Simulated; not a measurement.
# Co2S8Sc4, a composed functional: a self-consistent calculation at fixed positions

Program: an electronic-structure code (development build), plane waves with its own PAW datasets. The cell is a known structure type with other elements put in, then strained and with its atoms displaced. It was generated, and needn't be a real material.

## Input

Lengths are in Å, energies in eV and positions fractional. Keys for the starting density, mixing and convergence are left out.

```yaml
crystal:
  lattice:
    - [0.045961, 5.393694, 5.29439]
    - [5.278034, -0.022022, 5.362373]
    - [5.214815, 5.398458, 0.041197]
  atoms:
    - { symbol: Co, position: [0.123585, 0.128083, 0.126463] }
    - { symbol: Co, position: [0.872446, 0.874552, 0.882979] }
    - { symbol: S, position: [0.251279, 0.251713, 0.260794] }
    - { symbol: S, position: [0.26296, 0.742982, 0.74523] }
    - { symbol: S, position: [0.253828, 0.255604, 0.738231] }
    - { symbol: S, position: [0.74552, 0.263936, 0.748756] }
    - { symbol: S, position: [0.738859, 0.25623, 0.251889] }
    - { symbol: S, position: [0.750791, 0.751743, 0.740329] }
    - { symbol: S, position: [0.25311, 0.730794, 0.260537] }
    - { symbol: S, position: [0.739949, 0.744429, 0.264258] }
    - { symbol: Sc, position: [0.499493, 0.497145, 0.501304] }
    - { symbol: Sc, position: [0.000106, 0.498818, 0.503674] }
    - { symbol: Sc, position: [0.502997, 0.503357, 0.984954] }
    - { symbol: Sc, position: [0.486868, 0.009312, 0.503526] }
kpoints:
  mp_grid: { grid: [3, 3, 3], shift: [0.5, 0.5, 0.5] }
magnetization:
  spin_polarized: false
scf:
  occupations: { method: cold, width: 0.1814 }
  lower_state_search: "off"
hamiltonian:
  pseudopotentials: { kind: paw }
  xc: { exchange: { b88: 0.41, rpw86: 0.59 }, correlation: lda }
basis:
  ecutwfc: 420
```

## Result

- Free energy: -26483.9309 eV per cell, -1891.7093 eV per atom (its zero depends on the PAW datasets)
- Energy extrapolated to zero smearing: -26483.9095 eV per cell
- Valence electrons: 126
- k-points at the start of the run: 14
- Spin: not polarised

Electrons near each atom are the smooth valence density's integral over a sphere (radii in Å: Co 1.39, S 1.32, Sc 1.40). The spheres may overlap, only waves up to 11 Å⁻¹ are summed, and the values aren't ionic charges.

| Atom | Electrons |
|---|---|
| Co 1 | 16.30 |
| Co 2 | 16.33 |
| S 3 | 5.43 |
| S 4 | 5.45 |
| S 5 | 5.45 |
| S 6 | 5.45 |
| S 7 | 5.42 |
| S 8 | 5.41 |
| S 9 | 5.41 |
| S 10 | 5.42 |
| Sc 11 | 9.55 |
| Sc 12 | 9.55 |
| Sc 13 | 9.53 |
| Sc 14 | 9.53 |

Long-wave Fourier components of the smooth valence density, as its integral over the cell times exp(-iG·r), in electrons:

| h k l | d, Å | Re | Im |
|---|---|---|---|
| 0 1 0 | 6.192 | 1.45 | -0.76 |
| 1 1 1 | 6.159 | -2.18 | 0.78 |
| 0 0 1 | 6.093 | 1.93 | 0.69 |
| 1 0 0 | 6.086 | 2.09 | -0.34 |
| 1 0 1 | 5.407 | 0.53 | 0.50 |
| 1 1 0 | 5.307 | -0.45 | -0.29 |
| 0 1 1 | 5.223 | 0.34 | -0.17 |
| 0 1 -1 | 3.797 | 27.7 | 1.68 |
| 2 1 1 | 3.778 | -27.5 | -0.96 |
| 1 -1 0 | 3.762 | 27.6 | -0.18 |
| 1 2 1 | 3.761 | -27.5 | 0.23 |
| 1 1 2 | 3.751 | -27.6 | 3.14 |
| 1 0 -1 | 3.684 | 27.3 | 2.83 |
| 1 -1 1 | 3.258 | 31.9 | 1.17 |

This state isn't known to be the ground state.
